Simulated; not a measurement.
# Mn2F4, a composed functional: a self-consistent calculation at fixed positions

Program: an electronic-structure code (development build), plane waves with its own PAW datasets. The cell is a known structure type with other elements put in, at an estimated volume. It was generated, and needn't be a real material.

## Input

Lengths are in Å, energies in eV and positions fractional. Keys for the starting density, mixing and convergence are left out.

```yaml
crystal:
  lattice:
    - [4.804624, 0.0, 0.0]
    - [0.0, 4.804624, 0.0]
    - [0.0, 0.0, 3.253118]
  atoms:
    - { symbol: Mn, position: [0.0, 0.0, 0.0], spin: 4.5 }
    - { symbol: Mn, position: [0.5, 0.5, 0.5], spin: 4.5 }
    - { symbol: F, position: [0.30341, 0.30341, 0.0] }
    - { symbol: F, position: [0.19659, 0.80341, 0.5] }
    - { symbol: F, position: [0.69659, 0.69659, 0.0] }
    - { symbol: F, position: [0.80341, 0.19659, 0.5] }
kpoints:
  mp_grid: { grid: [2, 2, 3], shift: [0, 0, 0] }
magnetization:
  spin_polarized: true
scf:
  occupations: { method: gaussian, width: 0.0194 }
  lower_state_search: full
hamiltonian:
  pseudopotentials: { kind: paw }
  xc:
    exchange: pbe
    correlation: pbe
    exx: [{ coeff: 0.267, omega: 0.944 }, { coeff: 0.121 }]
basis:
  ecutwfc: 420
```

## Result

The hybrid ran on the mesh above. Its free energy and density were then corrected to a 4×4×6 mesh, by adding the change that a PBE run showed between the two meshes.

- Free energy: -11034.0585 eV per cell, -1839.0097 eV per atom (its zero depends on the PAW datasets)
- Valence electrons: 58
- Spin: collinear
- Total spin moment of the cell: about 0.0 μB

Electrons near each atom are the smooth valence density's integral over a sphere (radii in Å: Mn 1.40, F 0.96). The spheres may overlap, only waves up to 11 Å⁻¹ are summed, and the values aren't ionic charges. The spin moments are the program's own, from other spheres that don't overlap.

| Atom | Electrons | Spin moment, μB |
|---|---|---|
| Mn 1 | 14.21 | -4.20 |
| Mn 2 | 14.21 | 4.20 |
| F 3 | 6.79 | 0.03 |
| F 4 | 6.79 | -0.03 |
| F 5 | 6.79 | 0.03 |
| F 6 | 6.79 | -0.03 |

Long-wave Fourier components of the smooth valence density, as its integral over the cell times exp(-iG·r), in electrons:

| h k l | d, Å | Re | Im |
|---|---|---|---|
| 1 1 0 | 3.397 | 24.5 | 0.00 |
| 1 -1 0 | 3.397 | 24.5 | 0.00 |
| 0 1 1 | 2.694 | 12.6 | 0.00 |
| 0 1 -1 | 2.694 | 12.6 | 0.00 |
| 1 0 1 | 2.694 | 12.6 | 0.00 |
| 1 0 -1 | 2.694 | 12.6 | 0.00 |
| 0 2 0 | 2.402 | 3.04 | 0.00 |
| 2 0 0 | 2.402 | 3.04 | 0.00 |
| 1 1 1 | 2.350 | -16.8 | 0.00 |
| 1 1 -1 | 2.350 | -16.8 | 0.00 |
| 1 -1 1 | 2.350 | 16.8 | 0.00 |
| 1 -1 -1 | 2.350 | 16.8 | 0.00 |
| 1 2 0 | 2.149 | 10.2 | 0.00 |
| 1 -2 0 | 2.149 | -10.2 | 0.00 |

This state isn't known to be the ground state.
